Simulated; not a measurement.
# O6F2K6C2, r2SCAN: a self-consistent calculation at fixed positions

Program: an electronic-structure code (development build), plane waves with its own PAW datasets. The cell is strained, with displaced atoms. It was generated, and needn't be a real material.

## Input

Lengths are in Å, energies in eV and positions fractional. Keys for the starting density, mixing and convergence are left out.

```yaml
crystal:
  lattice:
    - [3.91878, 2.205566, 5.754242]
    - [-3.732386, 2.410832, 5.547266]
    - [0.270962, -4.242782, 5.504327]
  atoms:
    - { symbol: O, position: [0.917171, 0.778276, 0.581305] }
    - { symbol: O, position: [0.568231, 0.949776, 0.738173] }
    - { symbol: O, position: [0.760987, 0.570854, 0.909404] }
    - { symbol: O, position: [0.100198, 0.237738, 0.399888] }
    - { symbol: O, position: [0.413004, 0.060721, 0.270083] }
    - { symbol: O, position: [0.267609, 0.412953, 0.122209] }
    - { symbol: F, position: [0.980702, 0.997095, 0.026293] }
    - { symbol: F, position: [0.484287, 0.515387, 0.507004] }
    - { symbol: K, position: [0.315569, 0.757554, 0.192574] }
    - { symbol: K, position: [0.161649, 0.324785, 0.750417] }
    - { symbol: K, position: [0.767258, 0.164067, 0.291381] }
    - { symbol: K, position: [0.683416, 0.261875, 0.826728] }
    - { symbol: K, position: [0.84686, 0.693284, 0.204714] }
    - { symbol: K, position: [0.250244, 0.825009, 0.678548] }
    - { symbol: C, position: [0.736513, 0.74027, 0.743508] }
    - { symbol: C, position: [0.2528, 0.258255, 0.277374] }
kpoints:
  mp_grid: { grid: [3, 3, 3], shift: [0.0, 0.0, 0.5] }
magnetization:
  spin_polarized: false
scf:
  occupations: { method: fermi_dirac }
  lower_state_search: "off"
hamiltonian:
  pseudopotentials: { kind: paw }
  xc: r2scan
basis:
  ecutwfc: 500
```

## Result

- Free energy: -14797.3010 eV per cell, -924.8313 eV per atom (its zero depends on the PAW datasets)
- Energy extrapolated to zero smearing: -14797.3010 eV per cell
- Valence electrons: 112
- k-points at the start of the run: 14
- Spin: not polarised

Electrons near each atom are the smooth valence density's integral over a sphere (radii in Å: O 0.95, F 0.96, K 1.40, C 1.06). The spheres may overlap, only waves up to 11 Å⁻¹ are summed, and the values aren't ionic charges.

| Atom | Electrons |
|---|---|
| O 1 | 5.87 |
| O 2 | 5.71 |
| O 3 | 5.90 |
| O 4 | 6.37 |
| O 5 | 5.86 |
| O 6 | 6.11 |
| F 7 | 6.76 |
| F 8 | 6.71 |
| K 9 | 7.84 |
| K 10 | 7.83 |
| K 11 | 7.94 |
| K 12 | 7.83 |
| K 13 | 7.85 |
| K 14 | 7.87 |
| C 15 | 5.13 |
| C 16 | 7.08 |

Long-wave Fourier components of the smooth valence density, as the integral over the cell of the density times exp(-iG·r), in electrons:

| h k l | d, Å | Re | Im |
|---|---|---|---|
| 0 1 0 | 6.215 | 3.04 | 0.47 |
| 1 0 0 | 6.157 | 1.67 | -1.29 |
| 0 0 1 | 5.998 | 0.36 | -2.89 |
| 1 1 1 | 5.591 | 3.74 | -0.01 |
| 1 0 1 | 5.329 | -3.61 | 4.26 |
| 1 1 0 | 5.278 | -1.95 | 1.36 |
| 0 1 1 | 4.942 | -4.98 | -3.13 |
| 0 1 -1 | 3.880 | 5.32 | 1.89 |
| 1 -1 0 | 3.817 | 7.02 | 1.01 |
| 1 0 -1 | 3.698 | 12.1 | 7.65 |
| 2 1 1 | 3.633 | 27.3 | -0.30 |
| 1 2 1 | 3.523 | 23.4 | -5.34 |
| 1 1 2 | 3.457 | 29.9 | -1.78 |
| 1 -1 1 | 3.329 | 1.28 | -5.21 |

This state isn't known to be the ground state.
